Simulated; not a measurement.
# La4Sn2Zn9As, r2SCAN: a self-consistent calculation at fixed positions

Program: an electronic-structure code (development build), plane waves with its own PAW datasets. The cell is a crystal's, with a point defect. It was generated, and needn't be a real material.

## Input

Lengths are in Å, energies in eV and positions fractional. Keys for the starting density, mixing and convergence are left out.

```yaml
crystal:
  lattice:
    - [4.390905, 0.014724, 0.019768]
    - [2.16835, -8.401483, 0.150149]
    - [-0.039678, 0.152953, -9.472368]
  atoms:
    - { symbol: La, position: [0.775805, 0.406793, 0.757733] }
    - { symbol: La, position: [0.219372, 0.580767, 0.241342] }
    - { symbol: La, position: [0.951507, 0.024015, 0.945789] }
    - { symbol: La, position: [0.967556, 0.97534, 0.494993] }
    - { symbol: Sn, position: [0.43595, 0.051018, 0.754491] }
    - { symbol: Sn, position: [0.621092, 0.861731, 0.241108] }
    - { symbol: Zn, position: [0.183608, 0.649286, 0.880868] }
    - { symbol: As, position: [0.841994, 0.382328, 0.379673] }
    - { symbol: Zn, position: [0.8073, 0.390099, 0.113197] }
    - { symbol: Zn, position: [0.206456, 0.654916, 0.629887] }
    - { symbol: Zn, position: [0.369421, 0.319151, 0.968464] }
    - { symbol: Zn, position: [0.610056, 0.707624, 0.486795] }
    - { symbol: Zn, position: [0.69826, 0.683742, 0.026273] }
    - { symbol: Zn, position: [0.252829, 0.333437, 0.533194] }
    - { symbol: Zn, position: [0.602275, 0.796388, 0.716708] }
    - { symbol: Zn, position: [0.363141, 0.231191, 0.249335] }
kpoints:
  mp_grid: { grid: [4, 2, 2], shift: [0.5, 0.0, 0.5] }
magnetization:
  spin_polarized: false
scf:
  occupations: { method: fermi_dirac }
  lower_state_search: "off"
hamiltonian:
  pseudopotentials: { kind: paw }
  xc: r2scan
basis:
  ecutwfc: 500
```

## Result

- Free energy: -71935.7878 eV per cell, -4495.9867 eV per atom (its zero depends on the PAW datasets)
- Energy extrapolated to zero smearing: -71935.6991 eV per cell
- Valence electrons: 195
- k-points at the start of the run: 8
- Spin: not polarised

Electrons near each atom are the smooth valence density's integral over a sphere (radii in Å: La 1.40, Sn 1.40, Zn 1.40, As 1.40). The spheres may overlap, only waves up to 11 Å⁻¹ are summed, and the values aren't ionic charges.

| Atom | Electrons |
|---|---|
| La 1 | 8.23 |
| La 2 | 8.31 |
| La 3 | 8.27 |
| La 4 | 8.19 |
| Sn 5 | 12.75 |
| Sn 6 | 12.44 |
| Zn 7 | 11.36 |
| As 8 | 14.24 |
| Zn 9 | 11.43 |
| Zn 10 | 11.49 |
| Zn 11 | 11.33 |
| Zn 12 | 11.49 |
| Zn 13 | 11.45 |
| Zn 14 | 11.36 |
| Zn 15 | 11.77 |
| Zn 16 | 11.12 |

Long-wave Fourier components of the smooth valence density, as its integral over the cell times exp(-iG·r), in electrons:

| h k l | d, Å | Re | Im |
|---|---|---|---|
| 0 0 1 | 9.468 | -1.98 | 3.45 |
| 0 1 0 | 8.405 | -22.7 | 7.91 |
| 0 1 -1 | 6.391 | 14.2 | -14.7 |
| 0 1 1 | 6.186 | -17.1 | 6.88 |
| 0 0 2 | 4.734 | -2.18 | 0.48 |
| 1 0 0 | 4.255 | -18.1 | 4.03 |
| 1 1 0 | 4.241 | -27.4 | -5.27 |
| 0 2 0 | 4.203 | -23.5 | 14.5 |
| 0 1 -2 | 4.184 | -24.7 | -4.91 |
| 0 1 2 | 4.068 | -6.07 | 0.37 |
| 1 1 -1 | 3.895 | 10.9 | 2.51 |
| 0 2 -1 | 3.889 | -17.9 | -14.2 |
| 1 0 -1 | 3.882 | -19.1 | 8.50 |
| 1 0 1 | 3.881 | 14.3 | 0.42 |

This state isn't known to be the ground state.
